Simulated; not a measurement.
# W2La6, RPBE: a self-consistent calculation at fixed positions

Program: an electronic-structure code (development build), plane waves with its own PAW datasets. The cell is a known structure type with other elements put in, at an estimated volume. It was generated, and needn't be a real material.

## Input

Lengths are in Å, energies in eV and positions fractional. Keys for the starting density, mixing and convergence are left out.

```yaml
crystal:
  lattice:
    - [3.45877071, 5.99076175, 0.0]
    - [-3.45877071, 5.99076175, 0.0]
    - [0.0, 0.0, 5.51526948]
  atoms:
    - { symbol: W, position: [0.3333, 0.3334, 0.25] }
    - { symbol: W, position: [0.6666, 0.6667, 0.75] }
    - { symbol: La, position: [0.833, 0.833, 0.25] }
    - { symbol: La, position: [0.167, 0.666, 0.75] }
    - { symbol: La, position: [0.334, 0.833, 0.25] }
    - { symbol: La, position: [0.167, 0.167, 0.75] }
    - { symbol: La, position: [0.833, 0.334, 0.25] }
    - { symbol: La, position: [0.666, 0.167, 0.75] }
kpoints:
  mp_grid: { grid: [3, 3, 3], shift: [0.0, 0.0, 0.0] }
magnetization:
  spin_polarized: false
scf:
  occupations: { method: tetrahedron }
  lower_state_search: "off"
hamiltonian:
  pseudopotentials: { kind: paw }
  xc: rpbe
basis:
  ecutwfc: 420
```

## Result

- Free energy: -58348.4292 eV per cell, -7293.5536 eV per atom (its zero depends on the PAW datasets)
- Valence electrons: 94
- k-points at the start of the run: 8
- Spin: not polarised

Electrons near each atom are the smooth valence density's integral over a sphere (radii in Å: W 1.40, La 1.40). The spheres may overlap, only waves up to 11 Å⁻¹ are summed, and the values aren't ionic charges.

| Atom | Electrons |
|---|---|
| W 1 | 12.12 |
| W 2 | 12.12 |
| La 3 | 8.38 |
| La 4 | 8.38 |
| La 5 | 8.38 |
| La 6 | 8.38 |
| La 7 | 8.38 |
| La 8 | 8.38 |

Long-wave Fourier components of the smooth valence density, as its integral over the cell times exp(-iG·r), in electrons:

| h k l | d, Å | Re | Im |
|---|---|---|---|
| 0 1 0 | 5.991 | -3.68 | 0.00 |
| 1 0 0 | 5.991 | -3.68 | 0.00 |
| 1 1 0 | 5.991 | -3.68 | 0.00 |
| 0 1 1 | 4.058 | -6.19 | 0.01 |
| 0 1 -1 | 4.058 | 6.19 | -0.01 |
| 1 0 1 | 4.058 | -6.19 | -0.01 |
| 1 0 -1 | 4.058 | 6.19 | 0.01 |
| 1 1 1 | 4.058 | 6.19 | 0.00 |
| 1 1 -1 | 4.058 | -6.19 | 0.00 |
| 1 -1 0 | 3.459 | 7.00 | 0.01 |
| 1 2 0 | 3.459 | 7.00 | -0.01 |
| 2 1 0 | 3.459 | 7.00 | 0.01 |
| 0 2 0 | 2.995 | -19.1 | 0.00 |
| 2 0 0 | 2.995 | -19.1 | 0.00 |

This state isn't known to be the ground state.
